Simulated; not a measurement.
# Si2YAu3, r2SCAN: a self-consistent calculation at fixed positions

Program: an electronic-structure code (development build), plane waves with its own PAW datasets. The cell is a known structure type with other elements put in, then strained and with its atoms displaced. It was generated, and needn't be a real material.

## Input

Lengths are in Å, energies in eV and positions fractional. Keys for the starting density, mixing and convergence are left out.

```yaml
crystal:
  lattice:
    - [2.910718, 5.248451, -0.01856]
    - [3.027571, -5.315992, 0.064241]
    - [-0.003596, 0.027048, -3.362167]
  atoms:
    - { symbol: Si, position: [0.362241, 0.675021, 0.978999] }
    - { symbol: Si, position: [0.644493, 0.300899, 0.010589] }
    - { symbol: "Y", position: [0.97966, 0.994805, 0.963845] }
    - { symbol: Au, position: [0.507464, 0.999506, 0.486612] }
    - { symbol: Au, position: [0.010388, 0.485429, 0.466332] }
    - { symbol: Au, position: [0.527168, 0.500018, 0.545059] }
kpoints:
  mp_grid: { grid: [4, 4, 5], shift: [0.5, 0.0, 0.0] }
magnetization:
  spin_polarized: false
scf:
  occupations: { method: fermi_dirac }
  lower_state_search: "off"
hamiltonian:
  pseudopotentials: { kind: paw }
  xc: r2scan
basis:
  ecutwfc: 500
```

## Result

- Free energy: -44628.3575 eV per cell, -7438.0596 eV per atom (its zero depends on the PAW datasets)
- Energy extrapolated to zero smearing: -44628.3355 eV per cell
- Valence electrons: 76
- k-points at the start of the run: 40
- Spin: not polarised

Electrons near each atom are the smooth valence density's integral over a sphere (radii in Å: Si 1.40, Y 1.40, Au 1.40). The spheres may overlap, only waves up to 11 Å⁻¹ are summed, and the values aren't ionic charges.

| Atom | Electrons |
|---|---|
| Si 1 | 4.05 |
| Si 2 | 4.22 |
| Y 3 | 8.79 |
| Au 4 | 18.40 |
| Au 5 | 18.15 |
| Au 6 | 18.29 |

Long-wave Fourier components of the smooth valence density, as its integral over the cell times exp(-iG·r), in electrons:

| h k l | d, Å | Re | Im |
|---|---|---|---|
| 1 -1 0 | 5.281 | -10.4 | 1.64 |
| 0 1 0 | 5.226 | -9.78 | -1.29 |
| 1 0 0 | 5.127 | -10.9 | 3.54 |
| 0 0 1 | 3.362 | -29.2 | 1.23 |
| 1 -2 0 | 3.058 | -4.61 | -0.32 |
| 2 -1 0 | 2.999 | -3.73 | 6.36 |
| 1 1 0 | 2.969 | -4.81 | -0.81 |
| 1 -1 1 | 2.856 | 15.8 | 7.59 |
| 0 1 -1 | 2.847 | 14.9 | 1.75 |
| 1 -1 -1 | 2.816 | 14.3 | -7.29 |
| 1 0 1 | 2.812 | 13.4 | -4.42 |
| 1 0 -1 | 2.811 | 14.7 | 2.49 |
| 0 1 1 | 2.808 | 13.8 | 0.36 |
| 2 -2 0 | 2.640 | 33.4 | -6.66 |

This state isn't known to be the ground state.
